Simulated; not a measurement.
# Ni2Cl4, r2SCAN +U: a self-consistent calculation at fixed positions

Program: an electronic-structure code (development build), plane waves with its own PAW datasets. The cell matches entry 9009132 of the Crystallography Open Database, at 1.007 times its volume per atom.

## Input

Lengths are in Å, energies in eV and positions fractional. Keys for the starting density, mixing and convergence are left out.

```yaml
crystal:
  lattice:
    - [1.77560329, -1.02513902, 11.58342848]
    - [-1.77560329, 1.02514905, 5.79171424]
    - [1.77560329, 3.07543712, 0.0]
  atoms:
    - { symbol: Ni, position: [0.0, 0.0, 0.0], spin: 2.0 }
    - { symbol: Ni, position: [0.5, 0.0, 0.5], spin: 2.0 }
    - { symbol: Cl, position: [0.25, 0.25, 0.0], spin: 0.0 }
    - { symbol: Cl, position: [0.75, 0.25, 0.5], spin: 0.0 }
    - { symbol: Cl, position: [0.25, 0.75, 0.5], spin: 0.0 }
    - { symbol: Cl, position: [0.75, 0.75, 0.0], spin: 0.0 }
kpoints:
  mp_grid: { grid: [3, 6, 5], shift: [0.0, 0.0, 0.0] }
magnetization:
  spin_polarized: true
scf:
  occupations: { method: tetrahedron }
  lower_state_search: "off"
hamiltonian:
  pseudopotentials: { kind: paw }
  xc: r2scan
  hubbard: { projectors: atomic, sites: [{ species: Ni, l: d, u_eff: 5.08 }] }
basis:
  ecutwfc: 500
```

## Result

- Free energy: -16028.8723 eV per cell, -2671.4787 eV per atom (its zero depends on the PAW datasets)
- Valence electrons: 64
- k-points at the start of the run: 30
- Spin: collinear
- Total spin moment of the cell: about 4.0 μB

Electrons near each atom are the smooth valence density's integral over a sphere (radii in Å: Ni 1.38, Cl 1.28). The spheres may overlap, only waves up to 11 Å⁻¹ are summed, and the values aren't ionic charges. The spin moments are the program's own, from other spheres that don't overlap.

| Atom | Electrons | Spin moment, μB |
|---|---|---|
| Ni 1 | 16.93 | 1.78 |
| Ni 2 | 16.93 | 1.78 |
| Cl 3 | 6.24 | 0.09 |
| Cl 4 | 6.24 | 0.09 |
| Cl 5 | 6.24 | 0.09 |
| Cl 6 | 6.24 | 0.09 |

Long-wave Fourier components of the smooth valence density, as its integral over the cell times exp(-iG·r), in electrons:

| h k l | d, Å | Re | Im |
|---|---|---|---|
| 2 1 0 | 5.792 | 32.5 | 0.00 |
| 1 0 -1 | 3.028 | 26.8 | 0.00 |
| 1 0 1 | 3.028 | 26.8 | 0.00 |
| 0 1 0 | 3.028 | 26.8 | 0.00 |
| 1 1 -1 | 2.899 | 13.0 | 0.00 |
| 1 1 1 | 2.899 | 13.0 | 0.00 |
| 2 0 0 | 2.899 | 13.0 | 0.00 |
| 4 2 0 | 2.896 | 13.1 | 0.00 |
| 2 2 0 | 2.510 | 34.7 | 0.00 |
| 3 1 -1 | 2.510 | 34.7 | 0.00 |
| 3 1 1 | 2.510 | 34.7 | 0.00 |
| 3 2 -1 | 2.303 | 23.0 | 0.00 |
| 3 2 1 | 2.303 | 23.0 | 0.00 |
| 4 1 0 | 2.303 | 23.0 | 0.00 |

This state isn't known to be the ground state.
